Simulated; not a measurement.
# SnC4O4, r2SCAN: a self-consistent calculation at fixed positions

Program: an electronic-structure code (development build), plane waves with its own PAW datasets. The system is an isolated atom, molecule or cluster in a periodic box.

## Input

Lengths are in Å, energies in eV and positions fractional. Keys for the starting density, mixing and convergence are left out.

```yaml
crystal:
  lattice:
    - [14.028558, 0.0, 0.0]
    - [0.0, 14.028558, 0.0]
    - [0.0, 0.0, 14.028558]
  atoms:
    - { symbol: Sn, position: [0.5, 0.5, 0.5] }
    - { symbol: C, position: [0.646967396, 0.5, 0.5] }
    - { symbol: O, position: [0.728943036, 0.5, 0.5] }
    - { symbol: C, position: [0.5, 0.646967396, 0.5] }
    - { symbol: O, position: [0.5, 0.728943036, 0.5] }
    - { symbol: C, position: [0.353032604, 0.5, 0.5] }
    - { symbol: O, position: [0.271056964, 0.5, 0.5] }
    - { symbol: C, position: [0.5, 0.353032604, 0.5] }
    - { symbol: O, position: [0.5, 0.271056964, 0.5] }
kpoints:
  mp_grid: { grid: [1, 1, 1], shift: [0.0, 0.0, 0.0] }
magnetization:
  spin_polarized: false
scf:
  occupations: { method: fermi_dirac }
  lower_state_search: "off"
hamiltonian:
  pseudopotentials: { kind: paw }
  xc: r2scan
basis:
  ecutwfc: 500
```

## Result

- Free energy: -9306.4436 eV per cell, -1034.0493 eV per atom (its zero depends on the PAW datasets)
- Energy extrapolated to zero smearing: -9306.4231 eV per cell
- Valence electrons: 54
- k-points at the start of the run: 1
- Spin: not polarised

Electrons near each atom are the smooth valence density's integral over a sphere (radii in Å: Sn 1.40, C 1.06, O 0.95). The spheres may overlap, only waves up to 11 Å⁻¹ are summed, and the values aren't ionic charges.

| Atom | Electrons |
|---|---|
| Sn 1 | 12.72 |
| C 2 | 4.85 |
| O 3 | 5.99 |
| C 4 | 4.85 |
| O 5 | 5.99 |
| C 6 | 4.85 |
| O 7 | 5.99 |
| C 8 | 4.85 |
| O 9 | 5.99 |

Long-wave Fourier components of the smooth valence density, as its integral over the cell times exp(-iG·r), in electrons:

| h k l | d, Å | Re | Im |
|---|---|---|---|
| 0 0 1 | 14.029 | -52.7 | 0.00 |
| 0 1 0 | 14.029 | -39.3 | 0.00 |
| 1 0 0 | 14.029 | -39.3 | 0.00 |
| 0 1 1 | 9.920 | 38.3 | 0.00 |
| 0 1 -1 | 9.920 | 38.3 | 0.00 |
| 1 0 1 | 9.920 | 38.3 | 0.00 |
| 1 0 -1 | 9.920 | 38.3 | 0.00 |
| 1 1 0 | 9.920 | 25.1 | 0.00 |
| 1 -1 0 | 9.920 | 25.1 | 0.00 |
| 1 1 1 | 8.099 | -24.4 | 0.00 |
| 1 1 -1 | 8.099 | -24.4 | 0.00 |
| 1 -1 1 | 8.099 | -24.4 | 0.00 |
| 1 -1 -1 | 8.099 | -24.4 | 0.00 |
| 0 0 2 | 7.014 | 49.2 | 0.00 |

This state isn't known to be the ground state.
